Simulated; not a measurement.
# Ge2Zn2P3, a composed functional: a self-consistent calculation at fixed positions

Program: an electronic-structure code (development build), plane waves with its own PAW datasets. The cell is a crystal's, with a point defect. It was generated, and needn't be a real material.

## Input

Lengths are in Å, energies in eV and positions fractional. Keys for the starting density, mixing and convergence are left out.

```yaml
crystal:
  lattice:
    - [0.015909, 5.608769, -0.002886]
    - [5.581181, 0.015909, -0.005827]
    - [2.804287, 2.815183, -5.520092]
  atoms:
    - { symbol: Ge, position: [0.545157, 0.52571, 0.014735] }
    - { symbol: Ge, position: [0.22108, 0.71297, 0.548639] }
    - { symbol: Zn, position: [0.990597, 0.964084, 0.002306] }
    - { symbol: Zn, position: [0.742616, 0.304015, 0.456825] }
    - { symbol: P, position: [0.429409, 0.399138, 0.713984] }
    - { symbol: P, position: [0.890947, 0.900868, 0.719825] }
    - { symbol: P, position: [0.186557, 0.649054, 0.207136] }
kpoints:
  mp_grid: { grid: [4, 4, 3], shift: [0.0, 0.5, 0.0] }
magnetization:
  spin_polarized: false
scf:
  occupations: { method: fermi_dirac }
  lower_state_search: "off"
hamiltonian:
  pseudopotentials: { kind: paw }
  xc:
    exchange: { pbe: { weight: 1.0, kappa: 1.079, mu: 0.2234 } }
    correlation: lda
total_charge: -1
basis:
  ecutwfc: 420
```

## Result

- Free energy: -17698.3956 eV per cell, -2528.3422 eV per atom (its zero depends on the PAW datasets)
- Energy extrapolated to zero smearing: -17698.3501 eV per cell
- Valence electrons: 68
- k-points at the start of the run: 24
- Spin: not polarised

Electrons near each atom are the smooth valence density's integral over a sphere (radii in Å: Ge 1.40, Zn 1.40, P 1.39). The spheres may overlap, only waves up to 11 Å⁻¹ are summed, and the values aren't ionic charges.

| Atom | Electrons |
|---|---|
| Ge 1 | 13.07 |
| Ge 2 | 13.09 |
| Zn 3 | 11.22 |
| Zn 4 | 11.34 |
| P 5 | 4.71 |
| P 6 | 4.73 |
| P 7 | 4.77 |

Long-wave Fourier components of the smooth valence density, as its integral over the cell times exp(-iG·r), in electrons:

| h k l | d, Å | Re | Im |
|---|---|---|---|
| 0 0 1 | 5.516 | 0.35 | 3.21 |
| 1 0 1 | 5.002 | 0.63 | 4.21 |
| 1 0 0 | 4.997 | 1.33 | -0.05 |
| 0 1 1 | 4.984 | 0.61 | 6.39 |
| 0 1 0 | 4.976 | -9.95 | 8.83 |
| 1 1 1 | 3.967 | -4.64 | -3.85 |
| 1 -1 0 | 3.945 | 3.35 | -5.78 |
| 1 1 2 | 3.224 | 35.2 | -9.98 |
| 1 1 0 | 3.217 | 37.6 | 5.27 |
| 1 -1 -1 | 3.210 | 35.0 | -4.24 |
| 1 -1 1 | 3.208 | 34.0 | 4.41 |
| 1 0 2 | 3.077 | -10.3 | 3.90 |
| 1 0 -1 | 3.074 | -5.11 | 3.17 |
| 0 1 2 | 3.074 | 6.06 | 5.14 |

This state isn't known to be the ground state.
